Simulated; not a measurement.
# As8Pr4Ag4, PBE: a self-consistent calculation at fixed positions

Program: an electronic-structure code (development build), plane waves with its own PAW datasets. The cell matches entry 7209313 of the Crystallography Open Database, at 1.000 times its volume per atom.

## Input

Lengths are in Å, energies in eV and positions fractional. Keys for the starting density, mixing and convergence are left out.

```yaml
crystal:
  lattice:
    - [21.075114, 0.0, 0.0]
    - [0.0, 4.017003, 0.0]
    - [0.0, 0.0, 4.078509]
  atoms:
    - { symbol: As, position: [0.00161, 0.25, 0.2016] }
    - { symbol: As, position: [0.49839, 0.75, 0.7016] }
    - { symbol: As, position: [0.50161, 0.25, 0.2984] }
    - { symbol: As, position: [0.99839, 0.75, 0.7984] }
    - { symbol: Pr, position: [0.11571, 0.25, 0.7253] }
    - { symbol: Pr, position: [0.38429, 0.75, 0.2253] }
    - { symbol: Pr, position: [0.61571, 0.25, 0.7747] }
    - { symbol: Pr, position: [0.88429, 0.75, 0.2747] }
    - { symbol: Ag, position: [0.25021, 0.25, 0.2244] }
    - { symbol: Ag, position: [0.24979, 0.75, 0.7244] }
    - { symbol: Ag, position: [0.75021, 0.25, 0.2756] }
    - { symbol: Ag, position: [0.74979, 0.75, 0.7756] }
    - { symbol: As, position: [0.33884, 0.25, 0.7247] }
    - { symbol: As, position: [0.16116, 0.75, 0.2247] }
    - { symbol: As, position: [0.83884, 0.25, 0.7753] }
    - { symbol: As, position: [0.66116, 0.75, 0.2753] }
kpoints:
  mp_grid: { grid: [1, 5, 5], shift: [0.0, 0.0, 0.5] }
magnetization:
  spin_polarized: false
scf:
  occupations: { method: fermi_dirac }
  lower_state_search: "off"
hamiltonian:
  pseudopotentials: { kind: paw }
  xc: pbe
basis:
  ecutwfc: 420
```

## Result

- Free energy: -96960.0597 eV per cell, -6060.0037 eV per atom (its zero depends on the PAW datasets)
- Energy extrapolated to zero smearing: -96959.1601 eV per cell
- Valence electrons: 248
- k-points at the start of the run: 9
- Spin: not polarised

Electrons near each atom are the smooth valence density's integral over a sphere (radii in Å: As 1.40, Pr 1.40, Ag 1.40). The spheres may overlap, only waves up to 11 Å⁻¹ are summed, and the values aren't ionic charges.

| Atom | Electrons |
|---|---|
| As 1 | 14.00 |
| As 2 | 14.00 |
| As 3 | 14.00 |
| As 4 | 14.00 |
| Pr 5 | 10.43 |
| Pr 6 | 10.43 |
| Pr 7 | 10.43 |
| Pr 8 | 10.43 |
| Ag 9 | 18.15 |
| Ag 10 | 18.15 |
| Ag 11 | 18.15 |
| Ag 12 | 18.15 |
| As 13 | 14.15 |
| As 14 | 14.15 |
| As 15 | 14.15 |
| As 16 | 14.15 |

Long-wave Fourier components of the smooth valence density, as its integral over the cell times exp(-iG·r), in electrons:

| h k l | d, Å | Re | Im |
|---|---|---|---|
| 2 0 0 | 10.538 | -35.2 | 0.00 |
| 4 0 0 | 5.269 | 48.3 | 0.00 |
| 1 0 1 | 4.004 | 14.4 | 0.00 |
| 1 0 -1 | 4.004 | 14.4 | 0.00 |
| 2 0 1 | 3.804 | -12.7 | 0.00 |
| 2 0 -1 | 3.804 | 12.7 | 0.00 |
| 2 1 0 | 3.753 | 11.4 | 0.00 |
| 2 -1 0 | 3.753 | -11.4 | 0.00 |
| 3 0 1 | 3.527 | 8.66 | 0.00 |
| 3 0 -1 | 3.527 | 8.66 | 0.00 |
| 6 0 0 | 3.513 | 22.0 | 0.00 |
| 4 0 1 | 3.225 | 36.6 | 0.00 |
| 4 0 -1 | 3.225 | -36.6 | 0.00 |
| 4 1 0 | 3.195 | -40.7 | 0.00 |

This state isn't known to be the ground state.
